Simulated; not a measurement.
# N3Pr2, r2SCAN: a self-consistent calculation at fixed positions

Program: an electronic-structure code (development build), plane waves with its own PAW datasets. The cell is a known structure type with other elements put in, at an estimated volume. It was generated, and needn't be a real material.

## Input

Lengths are in Å, energies in eV and positions fractional. Keys for the starting density, mixing and convergence are left out.

```yaml
crystal:
  lattice:
    - [3.925607, 0.0, 0.0]
    - [-1.962803, 3.399675, 0.0]
    - [0.0, 0.0, 6.202799]
  atoms:
    - { symbol: "N", position: [0.3333, 0.6667, 0.655] }
    - { symbol: "N", position: [0.6667, 0.3333, 0.345] }
    - { symbol: Pr, position: [0.3333, 0.6667, 0.255], spin: 2.0 }
    - { symbol: Pr, position: [0.6667, 0.3333, 0.745], spin: -2.0 }
    - { symbol: "N", position: [0.0, 0.0, 0.0] }
kpoints:
  mp_grid: { grid: [5, 5, 3], shift: [0.0, 0.0, 0.0] }
magnetization:
  spin_polarized: true
scf:
  occupations: { method: fermi_dirac }
hamiltonian:
  pseudopotentials: { kind: paw }
  xc: r2scan
basis:
  ecutwfc: 500
```

## Result

- Free energy: -15056.3736 eV per cell, -3011.2747 eV per atom (its zero depends on the PAW datasets)
- Energy extrapolated to zero smearing: -15056.3314 eV per cell
- Valence electrons: 41
- k-points at the start of the run: 24
- Spin: collinear
- Total spin moment of the cell: about -1.0 μB

Electrons near each atom are the smooth valence density's integral over a sphere (radii in Å: N 1.02, Pr 1.40). The spheres may overlap, only waves up to 11 Å⁻¹ are summed, and the values aren't ionic charges. The spin moments are the program's own, from other spheres that don't overlap.

| Atom | Electrons | Spin moment, μB |
|---|---|---|
| N 1 | 4.78 | 0.49 |
| N 2 | 4.78 | 0.49 |
| Pr 3 | 10.44 | -1.35 |
| Pr 4 | 10.44 | -1.35 |
| N 5 | 4.54 | 0.81 |

Long-wave Fourier components of the smooth valence density, as its integral over the cell times exp(-iG·r), in electrons:

| h k l | d, Å | Re | Im |
|---|---|---|---|
| 0 0 1 | 6.203 | -1.26 | 0.00 |
| 0 1 0 | 3.400 | -6.56 | 0.00 |
| 1 0 0 | 3.400 | -6.56 | 0.00 |
| 1 -1 0 | 3.400 | -6.58 | 0.00 |
| 0 0 2 | 3.101 | -10.8 | 0.00 |
| 0 1 1 | 2.981 | 10.1 | 0.00 |
| 0 1 -1 | 2.981 | 1.06 | 0.00 |
| 1 0 1 | 2.981 | 1.06 | 0.00 |
| 1 0 -1 | 2.981 | 10.1 | 0.00 |
| 1 -1 1 | 2.981 | 10.1 | 0.00 |
| 1 -1 -1 | 2.981 | 1.06 | 0.00 |
| 0 1 2 | 2.291 | 10.6 | 0.00 |
| 0 1 -2 | 2.291 | 3.09 | 0.00 |
| 1 0 2 | 2.291 | 3.09 | 0.00 |

This state isn't known to be the ground state. An open f shell has many self-consistent states, and a run often ends in a higher one.
